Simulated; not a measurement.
# Ni2Si6Y2, PBE: a self-consistent calculation at fixed positions

Program: an electronic-structure code (development build), plane waves with its own PAW datasets. The cell matches entry 1533266 of the Crystallography Open Database, at 1.041 times its volume per atom.

## Input

Lengths are in Å, energies in eV and positions fractional. Keys for the starting density, mixing and convergence are left out.

```yaml
crystal:
  lattice:
    - [-4.064552, 0.0, 0.0]
    - [0.0, -4.000695, 0.0]
    - [0.0, 2.000348, 10.621557]
  atoms:
    - { symbol: Ni, position: [0.5, 0.6141, 0.2282] }
    - { symbol: Si, position: [0.0, 0.5621, 0.1242] }
    - { symbol: "Y", position: [0.0, 0.1664, 0.3328] }
    - { symbol: Si, position: [0.5, 0.0585, 0.117] }
    - { symbol: Si, position: [0.5, 0.2855, 0.571] }
    - { symbol: Ni, position: [0.5, 0.3935, 0.787] }
    - { symbol: Si, position: [0.5, 0.724, 0.448] }
    - { symbol: "Y", position: [0.0, 0.8275, 0.655] }
    - { symbol: Si, position: [0.0, 0.4457, 0.8914] }
    - { symbol: Si, position: [0.5, 0.9398, 0.8796] }
kpoints:
  mp_grid: { grid: [5, 5, 2], shift: [0.0, 0.5, 0.0] }
magnetization:
  spin_polarized: false
scf:
  occupations: { method: fermi_dirac, width: 0.0626 }
  lower_state_search: "off"
hamiltonian:
  pseudopotentials: { kind: paw }
  xc: pbe
basis:
  ecutwfc: 420
```

## Result

- Free energy: -23198.2374 eV per cell, -2319.8237 eV per atom (its zero depends on the PAW datasets)
- Energy extrapolated to zero smearing: -23198.2227 eV per cell
- Valence electrons: 82
- k-points at the start of the run: 18
- Spin: not polarised

Electrons near each atom are the smooth valence density's integral over a sphere (radii in Å: Ni 1.38, Si 1.40, Y 1.40). The spheres may overlap, only waves up to 11 Å⁻¹ are summed, and the values aren't ionic charges.

| Atom | Electrons |
|---|---|
| Ni 1 | 18.16 |
| Si 2 | 3.42 |
| Y 3 | 8.92 |
| Si 4 | 3.34 |
| Si 5 | 3.57 |
| Ni 6 | 18.25 |
| Si 7 | 3.55 |
| Y 8 | 8.95 |
| Si 9 | 3.34 |
| Si 10 | 3.48 |

Long-wave Fourier components of the smooth valence density, as the integral over the cell of the density times exp(-iG·r), in electrons:

| h k l | d, Å | Re | Im |
|---|---|---|---|
| 0 0 1 | 10.622 | -0.40 | -0.54 |
| 0 0 2 | 5.311 | -32.8 | 1.81 |
| 1 0 0 | 4.065 | -20.7 | 0.00 |
| 0 1 0 | 3.932 | -17.5 | 0.83 |
| 0 1 -1 | 3.932 | -17.5 | -0.83 |
| 1 0 1 | 3.796 | -9.20 | -0.39 |
| 1 0 -1 | 3.796 | -9.20 | 0.39 |
| 0 0 3 | 3.541 | -7.90 | 4.10 |
| 0 1 1 | 3.483 | 3.57 | -1.77 |
| 0 1 -2 | 3.483 | 3.58 | 1.77 |
| 1 0 2 | 3.228 | 19.4 | -2.75 |
| 1 0 -2 | 3.228 | 19.4 | 2.75 |
| 0 1 2 | 2.913 | 29.3 | -2.30 |
| 0 1 -3 | 2.913 | 29.3 | 2.30 |

This state isn't known to be the ground state. Spin polarisation was switched off, and a magnetic state may lie much lower.
